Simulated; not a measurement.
# Al3La3Rh3, PBE: a self-consistent calculation at fixed positions

Program: an electronic-structure code (development build), plane waves with its own PAW datasets. The cell is a known structure type with other elements put in, at an estimated volume. It was generated, and needn't be a real material.

## Input

Lengths are in Å, energies in eV and positions fractional. Keys for the starting density, mixing and convergence are left out.

```yaml
crystal:
  lattice:
    - [3.635797, 6.297385, 0.0]
    - [-3.635797, 6.297385, 0.0]
    - [0.0, 0.0, 4.173188]
  atoms:
    - { symbol: Al, position: [0.2374, 0.7626, 0.0] }
    - { symbol: Al, position: [0.7626, 0.0, 0.0] }
    - { symbol: Al, position: [0.0, 0.2374, 0.0] }
    - { symbol: La, position: [0.5806, 0.4194, 0.5] }
    - { symbol: La, position: [0.4194, 0.0, 0.5] }
    - { symbol: La, position: [0.0, 0.5806, 0.5] }
    - { symbol: Rh, position: [0.0, 0.0, 0.5] }
    - { symbol: Rh, position: [0.3333, 0.3334, 0.0] }
    - { symbol: Rh, position: [0.6667, 0.6666, 0.0] }
kpoints:
  mp_grid: { grid: [3, 3, 4], shift: [0.0, 0.0, 0.0] }
magnetization:
  spin_polarized: false
scf:
  occupations: { method: cold, width: 0.027 }
  lower_state_search: "off"
hamiltonian:
  pseudopotentials: { kind: paw }
  xc: pbe
basis:
  ecutwfc: 420
```

## Result

- Free energy: -39578.4559 eV per cell, -4397.6062 eV per atom (its zero depends on the PAW datasets)
- Energy extrapolated to zero smearing: -39578.4558 eV per cell
- Valence electrons: 93
- k-points at the start of the run: 12
- Spin: not polarised

Electrons near each atom are the smooth valence density's integral over a sphere (radii in Å: Al 1.40, La 1.40, Rh 1.40). The spheres may overlap, only waves up to 11 Å⁻¹ are summed, and the values aren't ionic charges.

| Atom | Electrons |
|---|---|
| Al 1 | 2.07 |
| Al 2 | 2.07 |
| Al 3 | 2.07 |
| La 4 | 8.32 |
| La 5 | 8.32 |
| La 6 | 8.32 |
| Rh 7 | 16.31 |
| Rh 8 | 16.30 |
| Rh 9 | 16.30 |

Long-wave Fourier components of the smooth valence density, as the integral over the cell of the density times exp(-iG·r), in electrons:

| h k l | d, Å | Re | Im |
|---|---|---|---|
| 0 1 0 | 6.297 | -3.92 | 0.00 |
| 1 1 0 | 6.297 | -3.90 | 0.00 |
| 1 0 0 | 6.297 | -3.90 | 0.00 |
| 0 0 1 | 4.173 | -1.56 | 0.00 |
| 1 2 0 | 3.636 | 29.7 | -7.94 |
| 1 -1 0 | 3.636 | 29.7 | -7.94 |
| 2 1 0 | 3.636 | 29.7 | 7.94 |
| 0 1 1 | 3.479 | -19.3 | 0.00 |
| 0 1 -1 | 3.479 | -19.3 | 0.00 |
| 1 0 1 | 3.479 | -19.3 | 0.00 |
| 1 0 -1 | 3.479 | -19.3 | 0.00 |
| 1 1 1 | 3.479 | -19.3 | 0.00 |
| 1 1 -1 | 3.479 | -19.3 | 0.00 |
| 0 2 0 | 3.149 | 8.36 | 0.00 |

This state isn't known to be the ground state.
